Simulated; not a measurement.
# Rb2Ag9Pb4, a composed functional: a self-consistent calculation at fixed positions

Program: an electronic-structure code (development build), plane waves with its own PAW datasets. The cell is a crystal's, with a point defect. It was generated, and needn't be a real material.

## Input

Lengths are in Å, energies in eV and positions fractional. Keys for the starting density, mixing and convergence are left out.

```yaml
crystal:
  lattice:
    - [0.003173, 7.782783, -0.010545]
    - [7.868148, 0.003173, -0.092665]
    - [4.015544, 3.902069, -6.835577]
  atoms:
    - { symbol: Rb, position: [0.254352, 0.266348, 0.496885] }
    - { symbol: Rb, position: [0.751101, 0.723237, 0.486891] }
    - { symbol: Ag, position: [0.997019, 0.994805, 0.00406] }
    - { symbol: Ag, position: [0.507807, 0.531824, 0.975735] }
    - { symbol: Pb, position: [0.655416, 0.140275, 0.017398] }
    - { symbol: Pb, position: [0.1445, 0.349953, 0.002847] }
    - { symbol: Pb, position: [0.340455, 0.831092, 0.976021] }
    - { symbol: Pb, position: [0.850578, 0.652849, 0.006444] }
    - { symbol: Ag, position: [0.022774, 0.53119, 0.278451] }
    - { symbol: Ag, position: [0.502115, 0.702358, 0.285573] }
    - { symbol: Ag, position: [0.214893, 0.024665, 0.277548] }
    - { symbol: Ag, position: [0.47261, 0.307746, 0.729327] }
    - { symbol: Ag, position: [0.982612, 0.452796, 0.74677] }
    - { symbol: Ag, position: [0.792527, 0.965237, 0.722903] }
    - { symbol: Ag, position: [0.283509, 0.791333, 0.74605] }
kpoints:
  mp_grid: { grid: [3, 3, 3], shift: [0.5, 0.0, 0.0] }
magnetization:
  spin_polarized: false
scf:
  occupations: { method: gaussian, width: 0.0493 }
  lower_state_search: "off"
hamiltonian:
  pseudopotentials: { kind: paw }
  xc: { exchange: { rpw86: 0.11, rpbe: 0.89 }, correlation: pbesol }
basis:
  ecutwfc: 420
```

## Result

- Free energy: -122850.8177 eV per cell, -8190.0545 eV per atom (its zero depends on the PAW datasets)
- Energy extrapolated to zero smearing: -122850.8147 eV per cell
- Valence electrons: 245
- k-points at the start of the run: 14
- Spin: not polarised

Electrons near each atom are the smooth valence density's integral over a sphere (radii in Å: Rb 1.40, Ag 1.40, Pb 1.40). The spheres may overlap, only waves up to 11 Å⁻¹ are summed, and the values aren't ionic charges.

| Atom | Electrons |
|---|---|
| Rb 1 | 7.51 |
| Rb 2 | 7.52 |
| Ag 3 | 18.03 |
| Ag 4 | 18.03 |
| Pb 5 | 12.04 |
| Pb 6 | 12.09 |
| Pb 7 | 12.25 |
| Pb 8 | 12.08 |
| Ag 9 | 18.02 |
| Ag 10 | 17.95 |
| Ag 11 | 17.93 |
| Ag 12 | 17.97 |
| Ag 13 | 18.00 |
| Ag 14 | 17.95 |
| Ag 15 | 18.15 |

Long-wave Fourier components of the smooth valence density, as its integral over the cell times exp(-iG·r), in electrons:

| h k l | d, Å | Re | Im |
|---|---|---|---|
| 0 1 1 | 6.876 | 16.6 | 3.56 |
| 0 0 1 | 6.782 | 52.1 | 19.2 |
| 1 0 1 | 6.758 | -11.1 | -3.77 |
| 1 0 0 | 6.743 | 5.92 | -19.3 |
| 0 1 0 | 6.737 | -8.49 | 21.8 |
| 1 1 1 | 5.535 | -8.99 | 15.7 |
| 1 -1 0 | 5.530 | 8.78 | 5.67 |
| 1 1 2 | 4.327 | 35.3 | 5.28 |
| 1 -1 -1 | 4.317 | 7.78 | 13.0 |
| 1 -1 1 | 4.256 | 0.55 | -6.84 |
| 1 1 0 | 4.250 | 0.43 | -10.1 |
| 0 1 2 | 3.961 | -9.19 | -18.6 |
| 0 2 1 | 3.933 | -28.4 | -16.1 |
| 1 0 2 | 3.914 | 9.80 | 13.9 |

This state isn't known to be the ground state.
